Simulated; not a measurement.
# P2O7Cu2, r2SCAN: a self-consistent calculation at fixed positions

Program: an electronic-structure code (development build), plane waves with its own PAW datasets. The cell is a slab in vacuum. It was generated, and needn't be a real material.

## Input

Lengths are in Å, energies in eV and positions fractional. Keys for the starting density, mixing and convergence are left out.

```yaml
crystal:
  lattice:
    - [4.681419, 0.0, 0.0]
    - [0.665434, 5.404161, 0.0]
    - [0.0, 0.0, 20.83225726]
  atoms:
    - { symbol: P, position: [0.270808, 0.045528, 0.54917544] }
    - { symbol: P, position: [0.981006, 0.737439, 0.44883775] }
    - { symbol: O, position: [0.136423, 0.888799, 0.49760455] }
    - { symbol: O, position: [0.406739, 0.231491, 0.5091124] }
    - { symbol: O, position: [0.758327, 0.920378, 0.40984008] }
    - { symbol: O, position: [0.847175, 0.541728, 0.48738338] }
    - { symbol: O, position: [0.500704, 0.853914, 0.58588832] }
    - { symbol: O, position: [0.012459, 0.182343, 0.59197893] }
    - { symbol: O, position: [0.251614, 0.594322, 0.40802108] }
    - { symbol: Cu, position: [0.54321, 0.263487, 0.42253771] }
    - { symbol: Cu, position: [0.704263, 0.506951, 0.5768779] }
kpoints:
  mp_grid: { grid: [4, 4, 1], shift: [0.0, 0.0, 0.0] }
magnetization:
  spin_polarized: false
scf:
  occupations: { method: fermi_dirac }
  lower_state_search: "off"
hamiltonian:
  pseudopotentials: { kind: paw }
  xc: r2scan
efield:
  axis: 3
  dipole_correction: true
basis:
  ecutwfc: 500
```

## Result

- Free energy: -18757.6577 eV per cell, -1705.2416 eV per atom (its zero depends on the PAW datasets)
- Energy extrapolated to zero smearing: -18757.5393 eV per cell
- Valence electrons: 90
- k-points at the start of the run: 10
- Spin: not polarised

Electrons near each atom are the smooth valence density's integral over a sphere (radii in Å: P 1.39, O 0.95, Cu 1.40). The spheres may overlap, only waves up to 11 Å⁻¹ are summed, and the values aren't ionic charges.

| Atom | Electrons |
|---|---|
| P 1 | 9.08 |
| P 2 | 9.00 |
| O 3 | 6.15 |
| O 4 | 5.93 |
| O 5 | 5.80 |
| O 6 | 5.89 |
| O 7 | 5.78 |
| O 8 | 5.74 |
| O 9 | 5.71 |
| Cu 10 | 18.23 |
| Cu 11 | 18.14 |

Long-wave Fourier components of the smooth valence density, as its integral over the cell times exp(-iG·r), in electrons:

| h k l | d, Å | Re | Im |
|---|---|---|---|
| 0 0 1 | 20.832 | -80.6 | -0.48 |
| 0 0 2 | 10.416 | 55.6 | 0.74 |
| 0 0 3 | 6.944 | -22.7 | -0.69 |
| 0 1 0 | 5.404 | -10.1 | -9.21 |
| 0 1 1 | 5.231 | 6.23 | 5.41 |
| 0 1 -1 | 5.231 | 11.8 | 11.0 |
| 0 0 4 | 5.208 | -8.17 | 0.40 |
| 0 1 2 | 4.797 | -0.85 | -0.37 |
| 0 1 -2 | 4.797 | -11.2 | -10.6 |
| 1 0 0 | 4.646 | -15.8 | 14.8 |
| 1 0 1 | 4.535 | 10.0 | -8.87 |
| 1 0 -1 | 4.535 | 17.4 | -16.4 |
| 0 1 3 | 4.265 | -5.01 | -4.81 |
| 0 1 -3 | 4.265 | 8.35 | 7.84 |

This state isn't known to be the ground state.
